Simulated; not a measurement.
# HgAg2Pb4, LDA: a self-consistent calculation at fixed positions

Program: an electronic-structure code (development build), plane waves with its own PAW datasets. The cell is a known structure type with other elements put in, then strained and with its atoms displaced. It was generated, and needn't be a real material.

## Input

Lengths are in Å, energies in eV and positions fractional. Keys for the starting density, mixing and convergence are left out.

```yaml
crystal:
  lattice:
    - [5.908709, -0.016173, -0.052728]
    - [-0.016173, 5.8281, 0.076413]
    - [-0.052728, 0.076413, 5.910861]
  atoms:
    - { symbol: Hg, position: [0.981006, 0.978101, 0.979238] }
    - { symbol: Ag, position: [0.947254, 0.489065, 0.524705] }
    - { symbol: Ag, position: [0.48463, 0.983733, 0.511457] }
    - { symbol: Pb, position: [0.248909, 0.293381, 0.234353] }
    - { symbol: Pb, position: [0.248435, 0.743228, 0.760521] }
    - { symbol: Pb, position: [0.751713, 0.759011, 0.217693] }
    - { symbol: Pb, position: [0.730887, 0.258096, 0.754322] }
kpoints:
  mp_grid: { grid: [3, 3, 3], shift: [0.0, 0.5, 0.0] }
magnetization:
  spin_polarized: false
scf:
  occupations: { method: cold, width: 0.0529 }
  lower_state_search: "off"
hamiltonian:
  pseudopotentials: { kind: paw }
  xc: lda
basis:
  ecutwfc: 420
```

## Result

- Free energy: -74841.1923 eV per cell, -10691.5989 eV per atom (its zero depends on the PAW datasets)
- Energy extrapolated to zero smearing: -74841.1910 eV per cell
- Valence electrons: 114
- k-points at the start of the run: 14
- Spin: not polarised

Electrons near each atom are the smooth valence density's integral over a sphere (radii in Å: Hg 1.40, Ag 1.40, Pb 1.40). The spheres may overlap, only waves up to 11 Å⁻¹ are summed, and the values aren't ionic charges.

| Atom | Electrons |
|---|---|
| Hg 1 | 19.13 |
| Ag 2 | 18.45 |
| Ag 3 | 18.32 |
| Pb 4 | 12.00 |
| Pb 5 | 12.25 |
| Pb 6 | 12.30 |
| Pb 7 | 12.37 |

Long-wave Fourier components of the smooth valence density, as its integral over the cell times exp(-iG·r), in electrons:

| h k l | d, Å | Re | Im |
|---|---|---|---|
| 0 0 1 | 5.909 | -11.7 | 6.40 |
| 1 0 0 | 5.908 | 15.4 | 5.86 |
| 0 1 0 | 5.827 | 13.7 | 3.38 |
| 1 0 -1 | 4.215 | 17.2 | -2.85 |
| 0 1 1 | 4.204 | 14.9 | 4.93 |
| 1 -1 0 | 4.159 | -14.7 | -2.34 |
| 1 0 1 | 4.141 | 15.1 | 0.90 |
| 1 1 0 | 4.138 | -13.6 | -0.60 |
| 0 1 -1 | 4.096 | 14.8 | 1.11 |
| 1 -1 -1 | 3.452 | 37.9 | 38.0 |
| 1 1 1 | 3.399 | 39.5 | 43.5 |
| 1 1 -1 | 3.380 | 34.8 | -19.7 |
| 1 -1 1 | 3.353 | 45.9 | -30.2 |
| 0 0 2 | 2.954 | 7.47 | -5.41 |

This state isn't known to be the ground state.
